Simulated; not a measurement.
# Fe2Mn2V2O8, PBE +U: a self-consistent calculation at fixed positions

Program: an electronic-structure code (development build), plane waves with its own PAW datasets. The cell is a known structure type with other elements put in, at an estimated volume. It was generated, and needn't be a real material.

## Input

Lengths are in Å, energies in eV and positions fractional. Keys for the starting density, mixing and convergence are left out.

```yaml
crystal:
  lattice:
    - [2.83683372, 4.31726185, 0.0]
    - [2.83683372, -4.31726185, 0.0]
    - [0.0, 0.0, -6.28446681]
  atoms:
    - { symbol: Fe, position: [0.3223, 0.6777, 0.25], spin: 4.0 }
    - { symbol: Fe, position: [0.6777, 0.3223, 0.75], spin: 4.0 }
    - { symbol: Mn, position: [0.0, 0.0, 0.5], spin: 4.5 }
    - { symbol: Mn, position: [0.0, 0.0, 0.0], spin: -4.5 }
    - { symbol: V, position: [0.64184, 0.35816, 0.25], spin: -2.0 }
    - { symbol: V, position: [0.35816, 0.64184, 0.75], spin: -2.0 }
    - { symbol: O, position: [0.7221, 0.7725, 0.75] }
    - { symbol: O, position: [0.2779, 0.2275, 0.25] }
    - { symbol: O, position: [0.7725, 0.7221, 0.25] }
    - { symbol: O, position: [0.2275, 0.2779, 0.75] }
    - { symbol: O, position: [0.2438, 0.7562, 0.5375] }
    - { symbol: O, position: [0.7562, 0.2438, 0.0375] }
    - { symbol: O, position: [0.7562, 0.2438, 0.4625] }
    - { symbol: O, position: [0.2438, 0.7562, 0.9625] }
kpoints:
  mp_grid: { grid: [4, 4, 3], shift: [0.0, 0.0, 0.0] }
magnetization:
  spin_polarized: true
scf:
  occupations: { method: fermi_dirac }
hamiltonian:
  pseudopotentials: { kind: paw }
  xc: pbe
  hubbard:
    projectors: atomic
    sites:
      - { species: Fe, l: d, u_eff: 2.75 }
      - { species: Mn, l: d, u_eff: 1.78 }
      - { species: V, l: d, u_eff: 3.83 }
total_charge: -1
basis:
  ecutwfc: 420
```

## Result

- Free energy: -27099.6501 eV per cell, -1935.6893 eV per atom (its zero depends on the PAW datasets)
- Energy extrapolated to zero smearing: -27099.5994 eV per cell
- Valence electrons: 137
- k-points at the start of the run: 26 (the crystal's symmetry wasn't imposed)
- Spin: collinear
- Total spin moment of the cell: about 5.0 μB

Electrons near each atom are the smooth valence density's integral over a sphere (radii in Å: Fe 1.40, Mn 1.40, V 1.40, O 0.95). The spheres may overlap, only waves up to 11 Å⁻¹ are summed, and the values aren't ionic charges. The spin moments are the program's own, from other spheres that don't overlap.

| Atom | Electrons | Spin moment, μB |
|---|---|---|
| Fe 1 | 15.76 | 2.63 |
| Fe 2 | 15.76 | 2.63 |
| Mn 3 | 14.40 | 4.04 |
| Mn 4 | 14.37 | -4.05 |
| V 5 | 15.31 | -0.50 |
| V 6 | 15.31 | -0.50 |
| O 7 | 5.81 | 0.04 |
| O 8 | 5.81 | 0.04 |
| O 9 | 5.81 | 0.03 |
| O 10 | 5.81 | 0.03 |
| O 11 | 5.88 | 0.04 |
| O 12 | 5.88 | 0.02 |
| O 13 | 5.88 | 0.04 |
| O 14 | 5.88 | 0.02 |

Long-wave Fourier components of the smooth valence density, as its integral over the cell times exp(-iG·r), in electrons:

| h k l | d, Å | Re | Im |
|---|---|---|---|
| 0 1 0 | 4.742 | 0.39 | 0.00 |
| 1 0 0 | 4.742 | 0.39 | 0.00 |
| 1 -1 0 | 4.317 | 2.75 | 0.00 |
| 0 1 1 | 3.785 | 3.29 | 0.00 |
| 0 1 -1 | 3.785 | -3.33 | 0.00 |
| 1 0 1 | 3.785 | -3.33 | 0.00 |
| 1 0 -1 | 3.785 | 3.27 | 0.00 |
| 1 -1 1 | 3.558 | -4.10 | 0.00 |
| 1 -1 -1 | 3.558 | 4.07 | 0.00 |
| 0 0 2 | 3.142 | -21.4 | 0.00 |
| 1 1 0 | 2.837 | 58.0 | 0.00 |
| 0 1 2 | 2.619 | 38.6 | 0.00 |
| 0 1 -2 | 2.619 | 38.6 | 0.00 |
| 1 0 2 | 2.619 | 38.6 | 0.00 |

This state isn't known to be the ground state.
